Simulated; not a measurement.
# Zr2Ir4, PBE with spin-orbit coupling: a self-consistent calculation at fixed positions

Program: an electronic-structure code (development build), plane waves with its own PAW datasets. The cell is a known structure type with other elements put in, at an estimated volume. It was generated, and needn't be a real material.

## Input

Lengths are in Å, energies in eV and positions fractional. Keys for the starting density, mixing and convergence are left out.

```yaml
crystal:
  lattice:
    - [0.0, 3.565208, 3.565208]
    - [3.565208, 0.0, 3.565208]
    - [3.565208, 3.565208, 0.0]
  atoms:
    - { symbol: Zr, position: [0.0, 0.0, 0.0] }
    - { symbol: Zr, position: [0.25, 0.25, 0.25] }
    - { symbol: Ir, position: [0.625, 0.625, 0.625] }
    - { symbol: Ir, position: [0.125, 0.625, 0.625] }
    - { symbol: Ir, position: [0.625, 0.625, 0.125] }
    - { symbol: Ir, position: [0.625, 0.125, 0.625] }
kpoints:
  mp_grid: { grid: [5, 5, 5], shift: [0.0, 0.0, 0.0] }
magnetization:
  noncollinear: true
  spin_orbit: true
scf:
  occupations: { method: fermi_dirac }
hamiltonian:
  pseudopotentials: { kind: paw_fr }
  xc: pbe
basis:
  ecutwfc: 420
```

## Result

- Free energy: -56241.1154 eV per cell, -9373.5192 eV per atom (its zero depends on the PAW datasets)
- Energy extrapolated to zero smearing: -56241.0378 eV per cell
- Valence electrons: 92
- k-points at the start of the run: 10
- Spin: spinor wavefunctions, with every site's spin moment under 0.01 μB

Electrons near each atom are the smooth valence density's integral over a sphere (radii in Å: Zr 1.40, Ir 1.40). The spheres may overlap, only waves up to 11 Å⁻¹ are summed, and the values aren't ionic charges.

| Atom | Electrons |
|---|---|
| Zr 1 | 10.23 |
| Zr 2 | 10.23 |
| Ir 3 | 16.62 |
| Ir 4 | 16.62 |
| Ir 5 | 16.62 |
| Ir 6 | 16.62 |

Long-wave Fourier components of the smooth valence density, as its integral over the cell times exp(-iG·r), in electrons:

| h k l | d, Å | Re | Im |
|---|---|---|---|
| 0 1 0 | 4.117 | -9.86 | 9.86 |
| 1 0 0 | 4.117 | -9.86 | 9.86 |
| 0 0 1 | 4.117 | -9.86 | 9.86 |
| 1 1 1 | 4.117 | -9.86 | -9.86 |
| 1 -1 0 | 2.521 | 9.28 | 0.00 |
| 1 2 1 | 2.521 | 9.28 | 0.00 |
| 2 1 1 | 2.521 | 9.28 | 0.00 |
| 0 1 -1 | 2.521 | 9.28 | 0.00 |
| 1 0 -1 | 2.521 | 9.28 | 0.00 |
| 1 1 2 | 2.521 | 9.28 | 0.00 |
| 0 2 1 | 2.150 | 12.7 | 12.7 |
| 1 2 0 | 2.150 | 12.7 | 12.7 |
| 1 -1 1 | 2.150 | 12.7 | -12.7 |
| 1 -1 -1 | 2.150 | 12.7 | 12.7 |

This state isn't known to be the ground state.
